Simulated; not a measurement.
# Au2YbSi2, PBE: a self-consistent calculation at fixed positions

Program: an electronic-structure code (development build), plane waves with its own PAW datasets. The cell is strained, with displaced atoms. It was generated, and needn't be a real material.

## Input

Lengths are in Å, energies in eV and positions fractional. Keys for the starting density, mixing and convergence are left out.

```yaml
crystal:
  lattice:
    - [0.003456, 4.247919, -0.009356]
    - [4.244729, 0.003456, 0.004519]
    - [2.118795, 2.136654, -4.957399]
  atoms:
    - { symbol: Au, position: [0.764065, 0.24654, 0.51114] }
    - { symbol: Au, position: [0.21554, 0.714821, 0.5442] }
    - { symbol: Yb, position: [0.002648, 0.013578, 0.01412] }
    - { symbol: Si, position: [0.380192, 0.366308, 0.253337] }
    - { symbol: Si, position: [0.638138, 0.640697, 0.760896] }
kpoints:
  mp_grid: { grid: [5, 5, 4], shift: [0.0, 0.5, 0.0] }
magnetization:
  spin_polarized: false
scf:
  occupations: { method: fermi_dirac }
  lower_state_search: "off"
hamiltonian:
  pseudopotentials: { kind: paw }
  xc: pbe
basis:
  ecutwfc: 420
```

## Result

- Free energy: -41367.3300 eV per cell, -8273.4660 eV per atom (its zero depends on the PAW datasets)
- Energy extrapolated to zero smearing: -41367.2735 eV per cell
- Valence electrons: 70
- k-points at the start of the run: 51
- Spin: not polarised

Electrons near each atom are the smooth valence density's integral over a sphere (radii in Å: Au 1.40, Yb 1.40, Si 1.40). The spheres may overlap, only waves up to 11 Å⁻¹ are summed, and the values aren't ionic charges.

| Atom | Electrons |
|---|---|
| Au 1 | 18.19 |
| Au 2 | 18.21 |
| Yb 3 | 22.03 |
| Si 4 | 3.61 |
| Si 5 | 3.91 |

Long-wave Fourier components of the smooth valence density, as its integral over the cell times exp(-iG·r), in electrons:

| h k l | d, Å | Re | Im |
|---|---|---|---|
| 0 0 1 | 4.955 | -10.3 | 3.60 |
| 1 0 1 | 3.911 | 14.5 | -1.53 |
| 0 1 0 | 3.905 | 13.4 | -1.90 |
| 0 1 1 | 3.899 | 15.4 | -3.05 |
| 1 0 0 | 3.898 | 20.4 | 0.11 |
| 1 1 1 | 3.005 | -4.95 | -3.69 |
| 1 -1 0 | 3.000 | -4.84 | 2.40 |
| 1 0 2 | 2.613 | 14.4 | -2.69 |
| 0 1 -1 | 2.610 | 19.9 | 1.27 |
| 0 1 2 | 2.604 | 17.4 | -4.47 |
| 1 0 -1 | 2.602 | 10.8 | -0.17 |
| 1 -1 1 | 2.572 | 34.2 | -4.87 |
| 1 1 2 | 2.571 | 34.2 | -7.33 |
| 1 1 0 | 2.568 | 33.6 | 2.09 |

This state isn't known to be the ground state.
